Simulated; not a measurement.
# Ir4Lu4Si4, PBE: a self-consistent calculation at fixed positions

Program: an electronic-structure code (development build), plane waves with its own PAW datasets. The cell is strained, with displaced atoms. It was generated, and needn't be a real material.

## Input

Lengths are in Å, energies in eV and positions fractional. Keys for the starting density, mixing and convergence are left out.

```yaml
crystal:
  lattice:
    - [6.52238, -0.04053, -0.05166]
    - [-0.025203, 3.99628, 0.073511]
    - [-0.057775, 0.13221, 7.348391]
  atoms:
    - { symbol: Ir, position: [0.33612, 0.207961, 0.414813] }
    - { symbol: Ir, position: [0.16083, 0.74209, 0.94642] }
    - { symbol: Ir, position: [0.83556, 0.258582, 0.057757] }
    - { symbol: Ir, position: [0.662319, 0.773657, 0.556307] }
    - { symbol: Lu, position: [0.994827, 0.242743, 0.691687] }
    - { symbol: Lu, position: [0.521488, 0.752925, 0.188812] }
    - { symbol: Lu, position: [0.480792, 0.266092, 0.810599] }
    - { symbol: Lu, position: [0.013682, 0.743681, 0.328564] }
    - { symbol: Si, position: [0.211995, 0.251791, 0.10978] }
    - { symbol: Si, position: [0.286601, 0.769678, 0.609261] }
    - { symbol: Si, position: [0.693498, 0.267999, 0.393823] }
    - { symbol: Si, position: [0.807246, 0.758719, 0.886958] }
kpoints:
  mp_grid: { grid: [3, 5, 3], shift: [0.5, 0.0, 0.5] }
magnetization:
  spin_polarized: false
scf:
  occupations: { method: fermi_dirac }
  lower_state_search: "off"
hamiltonian:
  pseudopotentials: { kind: paw }
  xc: pbe
basis:
  ecutwfc: 420
```

## Result

- Free energy: -109225.2432 eV per cell, -9102.1036 eV per atom (its zero depends on the PAW datasets)
- Energy extrapolated to zero smearing: -109225.1583 eV per cell
- Valence electrons: 184
- k-points at the start of the run: 23
- Spin: not polarised

Electrons near each atom are the smooth valence density's integral over a sphere (radii in Å: Ir 1.40, Lu 1.40, Si 1.40). The spheres may overlap, only waves up to 11 Å⁻¹ are summed, and the values aren't ionic charges.

| Atom | Electrons |
|---|---|
| Ir 1 | 16.46 |
| Ir 2 | 16.39 |
| Ir 3 | 16.30 |
| Ir 4 | 16.37 |
| Lu 5 | 23.17 |
| Lu 6 | 23.21 |
| Lu 7 | 23.10 |
| Lu 8 | 23.15 |
| Si 9 | 4.20 |
| Si 10 | 4.04 |
| Si 11 | 4.20 |
| Si 12 | 4.14 |

Long-wave Fourier components of the smooth valence density, as its integral over the cell times exp(-iG·r), in electrons:

| h k l | d, Å | Re | Im |
|---|---|---|---|
| 0 0 1 | 7.344 | -0.83 | -1.58 |
| 1 0 0 | 6.521 | 0.39 | -1.01 |
| 1 0 -1 | 4.914 | -5.41 | -2.70 |
| 1 0 1 | 4.839 | -4.16 | 2.45 |
| 0 1 0 | 3.994 | 2.43 | 0.45 |
| 0 0 2 | 3.672 | -18.4 | 5.29 |
| 0 1 1 | 3.563 | 41.5 | -4.38 |
| 0 1 -1 | 3.457 | -52.7 | -1.88 |
| 1 -1 0 | 3.425 | 0.82 | -1.31 |
| 1 1 0 | 3.388 | -3.42 | -0.79 |
| 2 0 0 | 3.261 | 46.2 | -2.77 |
| 1 0 -2 | 3.221 | -21.4 | 0.85 |
| 1 0 2 | 3.179 | 29.4 | 4.23 |
| 1 -1 -1 | 3.151 | -21.7 | -0.74 |

This state isn't known to be the ground state.
